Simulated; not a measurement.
# Sr2Ir4, r2SCAN: a self-consistent calculation at fixed positions

Program: an electronic-structure code (development build), plane waves with its own PAW datasets. The cell is a slab in vacuum. It was generated, and needn't be a real material.

## Input

Lengths are in Å, energies in eV and positions fractional. Keys for the starting density, mixing and convergence are left out.

```yaml
crystal:
  lattice:
    - [5.49, 0.0, 0.0]
    - [-2.759505, -4.750015, 0.0]
    - [0.0, 0.0, 12.801062]
  atoms:
    - { symbol: Sr, position: [0.177253, 0.771764, 0.149758] }
    - { symbol: Sr, position: [0.530551, 0.484458, 0.261993] }
    - { symbol: Ir, position: [0.659427, 0.775514, 0.070878] }
    - { symbol: Ir, position: [0.910332, 0.174137, 0.245283] }
    - { symbol: Ir, position: [0.174939, 0.263596, 0.063875] }
    - { symbol: Ir, position: [0.645856, 0.253166, 0.029281] }
kpoints:
  mp_grid: { grid: [4, 4, 1], shift: [0.5, 0.5, 0.0] }
magnetization:
  spin_polarized: false
scf:
  occupations: { method: fermi_dirac }
  lower_state_search: "off"
hamiltonian:
  pseudopotentials: { kind: paw }
  xc: r2scan
basis:
  ecutwfc: 500
```

## Result

- Free energy: -54899.4285 eV per cell, -9149.9047 eV per atom (its zero depends on the PAW datasets)
- Energy extrapolated to zero smearing: -54899.2896 eV per cell
- Valence electrons: 88
- k-points at the start of the run: 8
- Spin: not polarised

Electrons near each atom are the smooth valence density's integral over a sphere (radii in Å: Sr 1.40, Ir 1.40). The spheres may overlap, only waves up to 11 Å⁻¹ are summed, and the values aren't ionic charges.

| Atom | Electrons |
|---|---|
| Sr 1 | 8.24 |
| Sr 2 | 8.16 |
| Ir 3 | 15.89 |
| Ir 4 | 15.81 |
| Ir 5 | 15.87 |
| Ir 6 | 15.70 |

Long-wave Fourier components of the smooth valence density, as its integral over the cell times exp(-iG·r), in electrons:

| h k l | d, Å | Re | Im |
|---|---|---|---|
| 0 0 1 | 12.801 | 51.7 | -50.0 |
| 0 0 2 | 6.401 | 8.22 | -35.4 |
| 1 -1 0 | 4.760 | 10.8 | 15.5 |
| 0 1 0 | 4.750 | 1.07 | -19.6 |
| 1 0 0 | 4.747 | -1.47 | 12.4 |
| 1 -1 1 | 4.461 | 18.6 | -2.99 |
| 1 -1 -1 | 4.461 | -8.06 | 12.0 |
| 0 1 1 | 4.453 | -7.37 | -10.2 |
| 0 1 -1 | 4.453 | 10.8 | -8.96 |
| 1 0 1 | 4.451 | -0.77 | 1.15 |
| 1 0 -1 | 4.451 | -12.0 | 11.0 |
| 0 0 3 | 4.267 | 12.3 | -14.1 |
| 1 -1 2 | 3.819 | 6.71 | -12.4 |
| 1 -1 -2 | 3.819 | -5.12 | -1.69 |

This state isn't known to be the ground state.
